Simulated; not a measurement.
# C6Al4Zr3, PBE: a self-consistent calculation at fixed positions

Program: an electronic-structure code (development build), plane waves with its own PAW datasets. The cell is strained, with displaced atoms. It was generated, and needn't be a real material.

## Input

Lengths are in Å, energies in eV and positions fractional. Keys for the starting density, mixing and convergence are left out.

```yaml
crystal:
  lattice:
    - [1.678155, 2.887415, 0.047826]
    - [-1.69512, 2.89721, -0.021845]
    - [0.348453, -1.854409, 16.129529]
  atoms:
    - { symbol: C, position: [0.014365, 0.93951, 0.990988] }
    - { symbol: Al, position: [0.534803, 0.515892, 0.614382] }
    - { symbol: C, position: [0.408466, 0.324067, 0.164765] }
    - { symbol: Zr, position: [0.888689, 0.962713, 0.747016] }
    - { symbol: C, position: [0.20739, 0.251081, 0.659062] }
    - { symbol: Al, position: [0.434, 0.436331, 0.341783] }
    - { symbol: C, position: [0.648508, 0.60315, 0.819201] }
    - { symbol: C, position: [0.481616, 0.513886, 0.489193] }
    - { symbol: Al, position: [0.078453, 0.098478, 0.211532] }
    - { symbol: C, position: [0.166255, 0.104872, 0.33568] }
    - { symbol: Al, position: [0.176787, 0.19106, 0.460647] }
    - { symbol: Zr, position: [0.298684, 0.299326, 0.917394] }
    - { symbol: Zr, position: [0.656942, 0.730217, 0.076921] }
kpoints:
  mp_grid: { grid: [6, 6, 2], shift: [0.5, 0.5, 0.5] }
magnetization:
  spin_polarized: false
scf:
  occupations: { method: fermi_dirac }
  lower_state_search: "off"
hamiltonian:
  pseudopotentials: { kind: paw }
  xc: pbe
basis:
  ecutwfc: 420
```

## Result

- Free energy: -16210.1993 eV per cell, -1246.9384 eV per atom (its zero depends on the PAW datasets)
- Energy extrapolated to zero smearing: -16210.1520 eV per cell
- Valence electrons: 72
- k-points at the start of the run: 36
- Spin: not polarised

Electrons near each atom are the smooth valence density's integral over a sphere (radii in Å: C 1.06, Al 1.40, Zr 1.40). The spheres may overlap, only waves up to 11 Å⁻¹ are summed, and the values aren't ionic charges.

| Atom | Electrons |
|---|---|
| C 1 | 3.91 |
| Al 2 | 2.84 |
| C 3 | 3.98 |
| Zr 4 | 10.40 |
| C 5 | 3.92 |
| Al 6 | 3.17 |
| C 7 | 3.84 |
| C 8 | 3.98 |
| Al 9 | 2.95 |
| C 10 | 4.20 |
| Al 11 | 3.09 |
| Zr 12 | 10.28 |
| Zr 13 | 10.34 |

Long-wave Fourier components of the smooth valence density, as its integral over the cell times exp(-iG·r), in electrons:

| h k l | d, Å | Re | Im |
|---|---|---|---|
| 0 0 1 | 16.127 | 13.9 | 8.13 |
| 0 0 2 | 8.064 | 0.10 | 0.31 |
| 0 0 3 | 5.376 | 2.12 | -8.77 |
| 0 0 4 | 4.032 | 0.77 | 1.64 |
| 0 0 5 | 3.225 | -8.76 | 5.67 |
| 0 1 -1 | 2.910 | -0.42 | 0.53 |
| 0 1 0 | 2.909 | 1.55 | -2.88 |
| 1 0 0 | 2.907 | -2.41 | -2.15 |
| 1 1 -1 | 2.885 | -1.44 | 0.45 |
| 1 1 0 | 2.875 | -3.32 | 1.38 |
| 1 0 -1 | 2.870 | 0.30 | -2.50 |
| 1 0 1 | 2.851 | -3.74 | 7.07 |
| 0 1 -2 | 2.821 | -11.6 | 1.96 |
| 0 1 1 | 2.818 | 1.51 | 5.16 |

This state isn't known to be the ground state.
